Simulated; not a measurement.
# CBH4F, r2SCANh: a self-consistent calculation at fixed positions

Program: an electronic-structure code (development build), plane waves with its own PAW datasets. The system is an isolated atom, molecule or cluster in a periodic box.

## Input

Lengths are in Å, energies in eV and positions fractional. Keys for the starting density, mixing and convergence are left out.

```yaml
crystal:
  lattice:
    - [10.948408, 0.0, 0.0]
    - [0.0, 10.497668, 0.0]
    - [0.0, 0.0, 11.812302]
  atoms:
    - { symbol: C, position: [0.438023239, 0.513297408, 0.427015409], spin: 0.3333 }
    - { symbol: B, position: [0.494573576, 0.476668814, 0.542910974], spin: 0.3333 }
    - { symbol: H, position: [0.388384029, 0.577635311, 0.43448601] }
    - { symbol: H, position: [0.384051138, 0.422364689, 0.401860622] }
    - { symbol: H, position: [0.514651335, 0.519092092, 0.372806074] }
    - { symbol: F, position: [0.615948862, 0.426252642, 0.549540725], spin: 0.3333 }
    - { symbol: H, position: [0.449376357, 0.498118761, 0.627193926] }
kpoints:
  mp_grid: { grid: [1, 1, 1], shift: [0, 0, 0] }
magnetization:
  spin_polarized: true
scf:
  occupations: { method: fermi_dirac }
hamiltonian:
  pseudopotentials: { kind: paw }
  xc: r2scanh
basis:
  ecutwfc: 500
total_charge: 1
```

## Result

- Free energy: -1271.9206 eV per cell, -181.7029 eV per atom (its zero depends on the PAW datasets)
- Valence electrons: 17
- k-points at the start of the run: 1
- Spin: collinear
- Total spin moment of the cell: about 1.0 μB

Electrons near each atom are the smooth valence density's integral over a sphere (radii in Å: C 1.06, B 1.15, H 0.66, F 0.96). The spheres may overlap, only waves up to 11 Å⁻¹ are summed, and the values aren't ionic charges. The spin moments are the program's own, from other spheres that don't overlap.

| Atom | Electrons | Spin moment, μB |
|---|---|---|
| C 1 | 4.71 | 0.05 |
| B 2 | 3.66 | 0.04 |
| H 3 | 1.20 | 0.00 |
| H 4 | 0.74 | 0.01 |
| H 5 | 0.88 | 0.02 |
| F 6 | 6.67 | 0.19 |
| H 7 | 0.75 | 0.12 |

Long-wave Fourier components of the smooth valence density, as its integral over the cell times exp(-iG·r), in electrons:

| h k l | d, Å | Re | Im |
|---|---|---|---|
| 0 0 1 | 11.812 | -15.0 | 0.25 |
| 1 0 0 | 10.948 | -14.0 | 1.76 |
| 0 1 0 | 10.498 | -15.5 | -2.99 |
| 1 0 1 | 8.030 | 10.0 | -1.89 |
| 1 0 -1 | 8.030 | 14.6 | -1.87 |
| 0 1 1 | 7.847 | 14.8 | 2.66 |
| 0 1 -1 | 7.847 | 12.5 | 2.92 |
| 1 1 0 | 7.577 | 14.9 | 0.78 |
| 1 -1 0 | 7.577 | 10.7 | -3.57 |
| 1 1 1 | 6.378 | -12.1 | 0.00 |
| 1 1 -1 | 6.378 | -14.3 | -1.04 |
| 1 -1 1 | 6.378 | -6.32 | 2.90 |
| 1 -1 -1 | 6.378 | -12.2 | 4.22 |
| 0 0 2 | 5.906 | 10.1 | -0.80 |

This state isn't known to be the ground state.
